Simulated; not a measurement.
# F6Rb2KCr, PBE: a self-consistent calculation at fixed positions

Program: an electronic-structure code (development build), plane waves with its own PAW datasets. The cell matches entry 1532268 of the Crystallography Open Database, at 1.012 times its volume per atom.

## Input

Lengths are in Å, energies in eV and positions fractional. Keys for the starting density, mixing and convergence are left out.

```yaml
crystal:
  lattice:
    - [0.0, 4.425792, 4.425792]
    - [4.425792, 0.0, 4.425792]
    - [4.425792, 4.425792, 0.0]
  atoms:
    - { symbol: F, position: [0.78, 0.22, 0.22] }
    - { symbol: F, position: [0.22, 0.78, 0.22] }
    - { symbol: F, position: [0.22, 0.78, 0.78] }
    - { symbol: F, position: [0.78, 0.22, 0.78] }
    - { symbol: F, position: [0.22, 0.22, 0.78] }
    - { symbol: F, position: [0.78, 0.78, 0.22] }
    - { symbol: Rb, position: [0.25, 0.25, 0.25] }
    - { symbol: Rb, position: [0.75, 0.75, 0.75] }
    - { symbol: K, position: [0.5, 0.5, 0.5] }
    - { symbol: Cr, position: [0.0, 0.0, 0.0] }
kpoints:
  mp_grid: { grid: [4, 4, 4], shift: [0.0, 0.0, 0.0] }
magnetization:
  spin_polarized: false
scf:
  occupations: { method: fermi_dirac }
  lower_state_search: "off"
hamiltonian:
  pseudopotentials: { kind: paw }
  xc: pbe
basis:
  ecutwfc: 420
```

## Result

- Free energy: -16310.0029 eV per cell, -1631.0003 eV per atom (its zero depends on the PAW datasets)
- Energy extrapolated to zero smearing: -16309.7972 eV per cell
- Valence electrons: 83
- k-points at the start of the run: 8
- Spin: not polarised

Electrons near each atom are the smooth valence density's integral over a sphere (radii in Å: F 0.96, Rb 1.40, K 1.40, Cr 1.40). The spheres may overlap, only waves up to 11 Å⁻¹ are summed, and the values aren't ionic charges.

| Atom | Electrons |
|---|---|
| F 1 | 6.71 |
| F 2 | 6.71 |
| F 3 | 6.71 |
| F 4 | 6.71 |
| F 5 | 6.71 |
| F 6 | 6.71 |
| Rb 7 | 7.44 |
| Rb 8 | 7.44 |
| K 9 | 7.96 |
| Cr 10 | 14.04 |

Long-wave Fourier components of the smooth valence density, as its integral over the cell times exp(-iG·r), in electrons:

| h k l | d, Å | Re | Im |
|---|---|---|---|
| 0 0 1 | 5.111 | 12.0 | 0.00 |
| 0 1 0 | 5.111 | 12.0 | 0.00 |
| 1 0 0 | 5.111 | 12.0 | 0.00 |
| 1 1 1 | 5.111 | 12.0 | 0.00 |
| 0 1 1 | 4.426 | 19.4 | 0.00 |
| 1 0 1 | 4.426 | 19.4 | 0.00 |
| 1 1 0 | 4.426 | 19.4 | 0.00 |
| 0 1 -1 | 3.130 | 13.8 | 0.00 |
| 1 0 -1 | 3.130 | 13.8 | 0.00 |
| 1 1 2 | 3.130 | 13.8 | 0.00 |
| 1 2 1 | 3.130 | 13.8 | 0.00 |
| 1 -1 0 | 3.130 | 13.8 | 0.00 |
| 2 1 1 | 3.130 | 13.8 | 0.00 |
| 0 1 2 | 2.669 | 2.34 | 0.00 |

This state isn't known to be the ground state.
